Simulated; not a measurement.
# Sb4, r2SCAN: a self-consistent calculation at fixed positions

Program: an electronic-structure code (development build), plane waves with its own PAW datasets. The cell is a known structure type with other elements put in, then strained and with its atoms displaced. It was generated, and needn't be a real material.

## Input

Lengths are in Å, energies in eV and positions fractional. Keys for the starting density, mixing and convergence are left out.

```yaml
crystal:
  lattice:
    - [3.613207, 2.141324, 0.090301]
    - [3.6398, -2.185916, -0.010805]
    - [-0.105224, -0.224407, -10.122785]
  atoms:
    - { symbol: Sb, position: [0.602862, 0.965374, 0.899855] }
    - { symbol: Sb, position: [0.036658, 0.394558, 0.60068] }
    - { symbol: Sb, position: [0.393808, 0.034855, 0.098973] }
    - { symbol: Sb, position: [0.970759, 0.611837, 0.396371] }
kpoints:
  mp_grid: { grid: [5, 5, 2], shift: [0.0, 0.5, 0.0] }
magnetization:
  spin_polarized: false
scf:
  occupations: { method: fermi_dirac }
  lower_state_search: "off"
hamiltonian:
  pseudopotentials: { kind: paw }
  xc: r2scan
basis:
  ecutwfc: 500
```

## Result

- Free energy: -25990.0323 eV per cell, -6497.5081 eV per atom (its zero depends on the PAW datasets)
- Energy extrapolated to zero smearing: -25990.0160 eV per cell
- Valence electrons: 60
- k-points at the start of the run: 26
- Spin: not polarised

Electrons near each atom are the smooth valence density's integral over a sphere (radii in Å: Sb 1.40). The spheres may overlap, only waves up to 11 Å⁻¹ are summed, and the values aren't ionic charges.

| Atom | Electrons |
|---|---|
| Sb 1 | 13.36 |
| Sb 2 | 13.33 |
| Sb 3 | 13.36 |
| Sb 4 | 13.33 |

Long-wave Fourier components of the smooth valence density, as its integral over the cell times exp(-iG·r), in electrons:

| h k l | d, Å | Re | Im |
|---|---|---|---|
| 0 0 1 | 10.113 | 0.27 | -0.13 |
| 0 0 2 | 5.056 | 14.6 | 0.18 |
| 0 1 0 | 3.735 | 4.22 | 0.31 |
| 1 0 0 | 3.693 | 3.91 | -0.64 |
| 1 1 0 | 3.626 | -36.7 | 0.61 |
| 0 1 1 | 3.536 | 33.4 | -0.18 |
| 1 0 -1 | 3.526 | -23.9 | 0.55 |
| 0 1 -1 | 3.472 | 23.1 | -0.22 |
| 1 1 -1 | 3.437 | -0.95 | -0.51 |
| 1 0 1 | 3.414 | -32.6 | -0.10 |
| 1 1 1 | 3.390 | 0.05 | -0.92 |
| 0 0 3 | 3.371 | 0.87 | 0.12 |
| 1 0 -2 | 3.056 | 14.3 | -0.34 |
| 0 1 2 | 3.046 | -13.0 | 0.04 |

This state isn't known to be the ground state.
